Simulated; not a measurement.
# Ag4Ca2, r2SCAN with spin-orbit coupling: a self-consistent calculation at fixed positions

Program: an electronic-structure code (development build), plane waves with its own PAW datasets. The cell is strained, with displaced atoms. It was generated, and needn't be a real material.

## Input

Lengths are in Å, energies in eV and positions fractional. Keys for the starting density, mixing and convergence are left out.

```yaml
crystal:
  lattice:
    - [0.014208, 4.70422, -0.015011]
    - [3.658234, -2.354144, 4.14495]
    - [3.624451, 2.376185, -4.102147]
  atoms:
    - { symbol: Ag, position: [0.356787, 0.30159, 0.108427] }
    - { symbol: Ag, position: [0.319998, 0.88291, 0.679214] }
    - { symbol: Ag, position: [0.649968, 0.127287, 0.275518] }
    - { symbol: Ag, position: [0.696299, 0.713945, 0.864426] }
    - { symbol: Ca, position: [0.854059, 0.640834, 0.401259] }
    - { symbol: Ca, position: [0.071195, 0.346278, 0.672047] }
kpoints:
  mp_grid: { grid: [5, 4, 4], shift: [0.5, 0.0, 0.5] }
magnetization:
  noncollinear: true
  spin_orbit: true
scf:
  occupations: { method: fermi_dirac }
hamiltonian:
  pseudopotentials: { kind: paw_fr }
  xc: r2scan
basis:
  ecutwfc: 500
```

## Result

- Free energy: -34027.3357 eV per cell, -5671.2226 eV per atom (its zero depends on the PAW datasets)
- Energy extrapolated to zero smearing: -34027.3060 eV per cell
- Valence electrons: 96
- k-points at the start of the run: 40
- Spin: spinor wavefunctions, with every site's spin moment under 0.01 μB

Electrons near each atom are the smooth valence density's integral over a sphere (radii in Å: Ag 1.40, Ca 1.40). The spheres may overlap, only waves up to 11 Å⁻¹ are summed, and the values aren't ionic charges.

| Atom | Electrons |
|---|---|
| Ag 1 | 18.11 |
| Ag 2 | 18.17 |
| Ag 3 | 18.13 |
| Ag 4 | 18.19 |
| Ca 5 | 8.54 |
| Ca 6 | 8.40 |

Long-wave Fourier components of the smooth valence density, as the integral over the cell of the density times exp(-iG·r), in electrons:

| h k l | d, Å | Re | Im |
|---|---|---|---|
| 0 1 0 | 5.486 | 5.27 | -0.72 |
| 0 0 1 | 5.423 | 3.78 | 3.04 |
| 0 1 -1 | 4.116 | 24.9 | -5.06 |
| 1 -1 1 | 4.096 | 21.5 | 4.18 |
| 1 0 0 | 4.073 | -19.3 | 3.46 |
| 1 0 1 | 3.962 | -0.70 | 9.10 |
| 1 -1 0 | 3.940 | 0.80 | -6.96 |
| 0 1 1 | 3.641 | -37.1 | -6.13 |
| 1 -2 1 | 2.863 | 21.8 | -1.96 |
| 1 1 0 | 2.856 | -21.1 | 1.25 |
| 1 -1 2 | 2.853 | 19.7 | 3.19 |
| 1 0 -1 | 2.830 | -19.3 | -5.54 |
| 0 2 0 | 2.743 | -22.1 | 1.65 |
| 1 1 1 | 2.730 | 27.6 | 4.51 |

This state isn't known to be the ground state.
